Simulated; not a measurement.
# PdTbSn, PBE: a self-consistent calculation at fixed positions

Program: an electronic-structure code (development build), plane waves with its own PAW datasets. The cell is a known structure type with other elements put in, at an estimated volume. It was generated, and needn't be a real material.

## Input

Lengths are in Å, energies in eV and positions fractional. Keys for the starting density, mixing and convergence are left out.

```yaml
crystal:
  lattice:
    - [0.0, 3.310585, 3.310585]
    - [3.310585, 0.0, 3.310585]
    - [3.310585, 3.310585, 0.0]
  atoms:
    - { symbol: Pd, position: [0.25, 0.25, 0.25] }
    - { symbol: Tb, position: [0.5, 0.5, 0.5] }
    - { symbol: Sn, position: [0.0, 0.0, 0.0] }
kpoints:
  mp_grid: { grid: [5, 5, 5], shift: [0.0, 0.0, 0.0] }
magnetization:
  spin_polarized: false
scf:
  occupations: { method: gaussian, width: 0.0795 }
  lower_state_search: "off"
hamiltonian:
  pseudopotentials: { kind: paw }
  xc: pbe
basis:
  ecutwfc: 420
```

## Result

- Free energy: -22937.5877 eV per cell, -7645.8626 eV per atom (its zero depends on the PAW datasets)
- Energy extrapolated to zero smearing: -22937.5346 eV per cell
- Valence electrons: 51
- k-points at the start of the run: 10
- Spin: not polarised

Electrons near each atom are the smooth valence density's integral over a sphere (radii in Å: Pd 1.40, Tb 1.40, Sn 1.40). The spheres may overlap, only waves up to 11 Å⁻¹ are summed, and the values aren't ionic charges.

| Atom | Electrons |
|---|---|
| Pd 1 | 17.40 |
| Tb 2 | 16.91 |
| Sn 3 | 12.29 |

Long-wave Fourier components of the smooth valence density, as the integral over the cell of the density times exp(-iG·r), in electrons:

| h k l | d, Å | Re | Im |
|---|---|---|---|
| 0 1 0 | 3.823 | -3.86 | -13.7 |
| 1 0 0 | 3.823 | -3.86 | -13.7 |
| 1 1 1 | 3.823 | -3.86 | 13.7 |
| 0 0 1 | 3.823 | -3.86 | -13.7 |
| 0 1 1 | 3.311 | 8.76 | 0.00 |
| 1 0 1 | 3.311 | 8.76 | 0.00 |
| 1 1 0 | 3.311 | 8.76 | 0.00 |
| 1 1 2 | 2.341 | 24.7 | 0.00 |
| 1 2 1 | 2.341 | 24.7 | 0.00 |
| 1 -1 0 | 2.341 | 24.7 | 0.00 |
| 2 1 1 | 2.341 | 24.7 | 0.00 |
| 0 1 -1 | 2.341 | 24.7 | 0.00 |
| 1 0 -1 | 2.341 | 24.7 | 0.00 |
| 0 2 1 | 1.996 | -2.53 | 7.28 |

A later search on this cell and these settings reached a state 7.8 meV per atom lower, so the state above isn't the ground state. Spin polarisation was switched off, and a magnetic state may lie much lower.
